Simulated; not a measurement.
# Ge2Na2ON, r2SCAN: a self-consistent calculation at fixed positions

Program: an electronic-structure code (development build), plane waves with its own PAW datasets. The cell is a crystal's, with a point defect. It was generated, and needn't be a real material.

## Input

Lengths are in Å, energies in eV and positions fractional. Keys for the starting density, mixing and convergence are left out.

```yaml
crystal:
  lattice:
    - [1.577297, 2.691396, 0.002461]
    - [-1.581591, 2.693876, -0.028014]
    - [0.099661, -0.048248, 10.253905]
  atoms:
    - { symbol: Ge, position: [0.009781, 0.01387, 0.999456] }
    - { symbol: Ge, position: [0.017699, 0.024949, 0.506474] }
    - { symbol: Na, position: [0.276489, 0.423159, 0.261052] }
    - { symbol: Na, position: [0.734863, 0.624072, 0.740004] }
    - { symbol: O, position: [0.681955, 0.660097, 0.096185] }
    - { symbol: "N", position: [0.274312, 0.360079, 0.61335] }
kpoints:
  mp_grid: { grid: [7, 7, 2], shift: [0.5, 0.5, 0.0] }
magnetization:
  spin_polarized: false
scf:
  occupations: { method: fermi_dirac }
  lower_state_search: "off"
hamiltonian:
  pseudopotentials: { kind: paw }
  xc: r2scan
basis:
  ecutwfc: 500
```

## Result

- Free energy: -12535.7003 eV per cell, -2089.2834 eV per atom (its zero depends on the PAW datasets)
- Energy extrapolated to zero smearing: -12535.6704 eV per cell
- Valence electrons: 57
- k-points at the start of the run: 50
- Spin: not polarised

Electrons near each atom are the smooth valence density's integral over a sphere (radii in Å: Ge 1.40, Na 1.40, O 0.95, N 1.02). The spheres may overlap, only waves up to 11 Å⁻¹ are summed, and the values aren't ionic charges.

| Atom | Electrons |
|---|---|
| Ge 1 | 13.04 |
| Ge 2 | 13.18 |
| Na 3 | 8.40 |
| Na 4 | 8.78 |
| O 5 | 5.71 |
| N 6 | 4.88 |

Long-wave Fourier components of the smooth valence density, as its integral over the cell times exp(-iG·r), in electrons:

| h k l | d, Å | Re | Im |
|---|---|---|---|
| 0 0 1 | 10.252 | 0.00 | 0.49 |
| 0 0 2 | 5.126 | 10.9 | -10.2 |
| 0 0 3 | 3.417 | 3.74 | -0.11 |
| 0 1 0 | 2.726 | 3.58 | 0.37 |
| 1 0 0 | 2.723 | 14.3 | -0.89 |
| 1 1 0 | 2.692 | 7.28 | -3.67 |
| 0 1 -1 | 2.649 | 4.11 | 3.78 |
| 1 0 1 | 2.639 | -9.20 | 7.28 |
| 1 0 -1 | 2.624 | 7.30 | 4.33 |
| 0 1 1 | 2.621 | -3.31 | 6.55 |
| 1 1 -1 | 2.610 | -7.15 | -1.84 |
| 1 1 1 | 2.598 | 7.64 | -5.32 |
| 0 0 4 | 2.563 | 23.2 | -4.45 |
| 0 1 -2 | 2.429 | 23.7 | -5.75 |

This state isn't known to be the ground state.
